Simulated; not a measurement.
# Na16Cl15, r2SCAN: a self-consistent calculation at fixed positions

Program: an electronic-structure code (development build), plane waves with its own PAW datasets. The cell is a crystal's, with a point defect. It was generated, and needn't be a real material.

## Input

Lengths are in Å, energies in eV and positions fractional. Keys for the starting density, mixing and convergence are left out.

```yaml
crystal:
  lattice:
    - [-5.58481526, 5.58481526, 5.58481526]
    - [5.58481526, -5.58481526, 5.58481526]
    - [5.58481526, 5.58481526, -5.58481526]
  atoms:
    - { symbol: Na, position: [0.0, 0.0, 0.0], spin: 0.1667 }
    - { symbol: Na, position: [0.0, 0.25, 0.75], spin: 0.1667 }
    - { symbol: Na, position: [0.0, 0.5, 0.5] }
    - { symbol: Na, position: [0.0, 0.75, 0.25] }
    - { symbol: Na, position: [0.25, 0.0, 0.75], spin: 0.1667 }
    - { symbol: Na, position: [0.25, 0.25, 0.5] }
    - { symbol: Na, position: [0.25, 0.5, 0.25], spin: 0.1667 }
    - { symbol: Na, position: [0.25, 0.75, 0.0] }
    - { symbol: Na, position: [0.5, 0.0, 0.5] }
    - { symbol: Na, position: [0.5, 0.25, 0.25], spin: 0.1667 }
    - { symbol: Na, position: [0.5, 0.5, 0.0], spin: 0.1667 }
    - { symbol: Na, position: [0.5, 0.75, 0.75] }
    - { symbol: Na, position: [0.75, 0.0, 0.25] }
    - { symbol: Na, position: [0.75, 0.25, 0.0] }
    - { symbol: Na, position: [0.75, 0.5, 0.75] }
    - { symbol: Na, position: [0.75, 0.75, 0.5] }
    - { symbol: Cl, position: [0.5, 0.5, 0.5] }
    - { symbol: Cl, position: [0.5, 0.75, 0.25] }
    - { symbol: Cl, position: [0.5, 0.0, 0.0] }
    - { symbol: Cl, position: [0.5, 0.25, 0.75] }
    - { symbol: Cl, position: [0.75, 0.5, 0.25] }
    - { symbol: Cl, position: [0.75, 0.75, 0.0] }
    - { symbol: Cl, position: [0.75, 0.0, 0.75] }
    - { symbol: Cl, position: [0.75, 0.25, 0.5] }
    - { symbol: Cl, position: [0.0, 0.5, 0.0] }
    - { symbol: Cl, position: [0.0, 0.75, 0.75] }
    - { symbol: Cl, position: [0.0, 0.0, 0.5] }
    - { symbol: Cl, position: [0.0, 0.25, 0.25] }
    - { symbol: Cl, position: [0.25, 0.5, 0.75] }
    - { symbol: Cl, position: [0.25, 0.75, 0.5] }
    - { symbol: Cl, position: [0.25, 0.0, 0.25] }
kpoints:
  mp_grid: { grid: [3, 3, 3], shift: [0.0, 0.0, 0.0] }
magnetization:
  spin_polarized: true
scf:
  occupations: { method: fermi_dirac }
hamiltonian:
  pseudopotentials: { kind: paw }
  xc: r2scan
basis:
  ecutwfc: 500
```

## Result

- Free energy: -40132.7400 eV per cell, -1294.6045 eV per atom (its zero depends on the PAW datasets)
- Energy extrapolated to zero smearing: -40132.7368 eV per cell
- Valence electrons: 249
- k-points at the start of the run: 4
- Spin: collinear

Electrons near each atom are the smooth valence density's integral over a sphere (radii in Å: Na 1.40, Cl 1.28). The spheres may overlap, only waves up to 11 Å⁻¹ are summed, and the values aren't ionic charges. The spin moments are the program's own, from other spheres that don't overlap.

| Atom | Electrons | Spin moment, μB |
|---|---|---|
| Na 1 | 8.25 | 0.02 |
| Na 2 | 8.25 | 0.02 |
| Na 3 | 8.27 | 0.00 |
| Na 4 | 8.27 | 0.00 |
| Na 5 | 8.25 | 0.02 |
| Na 6 | 8.27 | 0.00 |
| Na 7 | 8.25 | 0.02 |
| Na 8 | 8.27 | 0.00 |
| Na 9 | 8.27 | 0.00 |
| Na 10 | 8.25 | 0.02 |
| Na 11 | 8.25 | 0.02 |
| Na 12 | 8.27 | 0.00 |
| Na 13 | 8.27 | 0.00 |
| Na 14 | 8.27 | 0.00 |
| Na 15 | 8.27 | 0.00 |
| Na 16 | 8.27 | 0.00 |
| Cl 17 | 6.27 | 0.01 |
| Cl 18 | 6.27 | 0.01 |
| Cl 19 | 6.27 | 0.01 |
| Cl 20 | 6.27 | 0.01 |
| Cl 21 | 6.27 | 0.01 |
| Cl 22 | 6.27 | 0.00 |
| Cl 23 | 6.27 | 0.01 |
| Cl 24 | 6.27 | 0.00 |
| Cl 25 | 6.27 | 0.01 |
| Cl 26 | 6.27 | 0.01 |
| Cl 27 | 6.27 | 0.01 |
| Cl 28 | 6.27 | 0.01 |
| Cl 29 | 6.27 | 0.01 |
| Cl 30 | 6.27 | 0.00 |
| Cl 31 | 6.27 | 0.01 |

Long-wave Fourier components of the smooth valence density, as its integral over the cell times exp(-iG·r), in electrons:

| h k l | d, Å | Re | Im |
|---|---|---|---|
| 0 0 1 | 7.898 | -6.36 | 0.00 |
| 0 1 0 | 7.898 | 0.00 | 6.36 |
| 0 1 -1 | 7.898 | 0.00 | 6.36 |
| 1 0 0 | 7.898 | 0.00 | 6.36 |
| 1 0 -1 | 7.898 | 0.00 | 6.36 |
| 1 -1 0 | 7.898 | -6.36 | 0.00 |
| 1 1 -1 | 5.585 | 5.76 | 0.00 |
| 1 -1 1 | 5.585 | -5.76 | 0.00 |
| 1 -1 -1 | 5.585 | -5.76 | 0.00 |
| 0 1 1 | 4.560 | 0.00 | 5.21 |
| 0 1 -2 | 4.560 | 0.00 | 5.21 |
| 0 2 -1 | 4.560 | 5.21 | 0.00 |
| 1 0 1 | 4.560 | 0.00 | 5.21 |
| 1 0 -2 | 4.560 | 0.00 | 5.21 |

This state isn't known to be the ground state.
